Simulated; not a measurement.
# SCr, r2SCANh: a self-consistent calculation at fixed positions

Program: an electronic-structure code (development build), plane waves with its own PAW datasets. The cell is a known structure type with other elements put in, then strained and with its atoms displaced. It was generated, and needn't be a real material.

## Input

Lengths are in Å, energies in eV and positions fractional. Keys for the starting density, mixing and convergence are left out.

```yaml
crystal:
  lattice:
    - [0.057247, 2.594046, 2.37194]
    - [2.52012, 0.075312, 2.353875]
    - [2.635002, 2.690863, -0.03957]
  atoms:
    - { symbol: S, position: [0.050613, 0.963638, 0.012627], spin: 0.0 }
    - { symbol: Cr, position: [0.234967, 0.209475, 0.251016], spin: 3.0 }
kpoints:
  mp_grid: { grid: [4, 4, 4], shift: [0, 0, 0] }
magnetization:
  spin_polarized: true
scf:
  occupations: { method: fermi_dirac }
hamiltonian:
  pseudopotentials: { kind: paw }
  xc: r2scanh
basis:
  ecutwfc: 500
```

## Result

The hybrid ran on the mesh above. Its free energy and density were then corrected to a 6×6×6 mesh, by adding the change that an r2SCAN run showed between the two meshes.

- Free energy: -4287.8156 eV per cell, -2143.9078 eV per atom (its zero depends on the PAW datasets)
- Valence electrons: 20
- k-points at the start of the run: 36
- Spin: collinear
- Total spin moment of the cell: about 3.6 μB

Electrons near each atom are the smooth valence density's integral over a sphere (radii in Å: S 1.32, Cr 1.40). The spheres may overlap, only waves up to 11 Å⁻¹ are summed, and the values aren't ionic charges. The spin moments are the program's own, from other spheres that don't overlap.

| Atom | Electrons | Spin moment, μB |
|---|---|---|
| S 1 | 6.04 | -0.05 |
| Cr 2 | 14.05 | 2.65 |

Long-wave Fourier components of the smooth valence density, as the integral over the cell of the density times exp(-iG·r), in electrons:

| h k l | d, Å | Re | Im |
|---|---|---|---|
| 0 0 1 | 2.986 | 2.61 | -9.61 |
| 1 1 1 | 2.922 | -0.61 | 8.25 |
| 1 0 0 | 2.847 | 3.17 | -9.84 |
| 0 1 0 | 2.817 | 4.58 | -8.20 |
| 1 0 1 | 2.600 | -6.63 | -1.58 |
| 0 1 1 | 2.544 | -6.21 | -1.80 |
| 1 1 0 | 2.382 | -5.87 | -2.85 |
| 1 1 2 | 1.882 | 6.40 | 1.89 |
| 0 1 -1 | 1.763 | 5.91 | 1.61 |
| 1 -1 0 | 1.761 | 6.04 | -1.13 |
| 1 0 -1 | 1.759 | 6.12 | 0.49 |
| 2 1 1 | 1.750 | 5.47 | 2.25 |
| 1 2 1 | 1.719 | 4.86 | 3.14 |
| 1 0 2 | 1.588 | -0.41 | 4.86 |

This state isn't known to be the ground state. The atoms' spin moments are those before the correction to the finer mesh. A hybrid can settle in a wrong state on a partly filled d or f shell, so these values are doubtful.
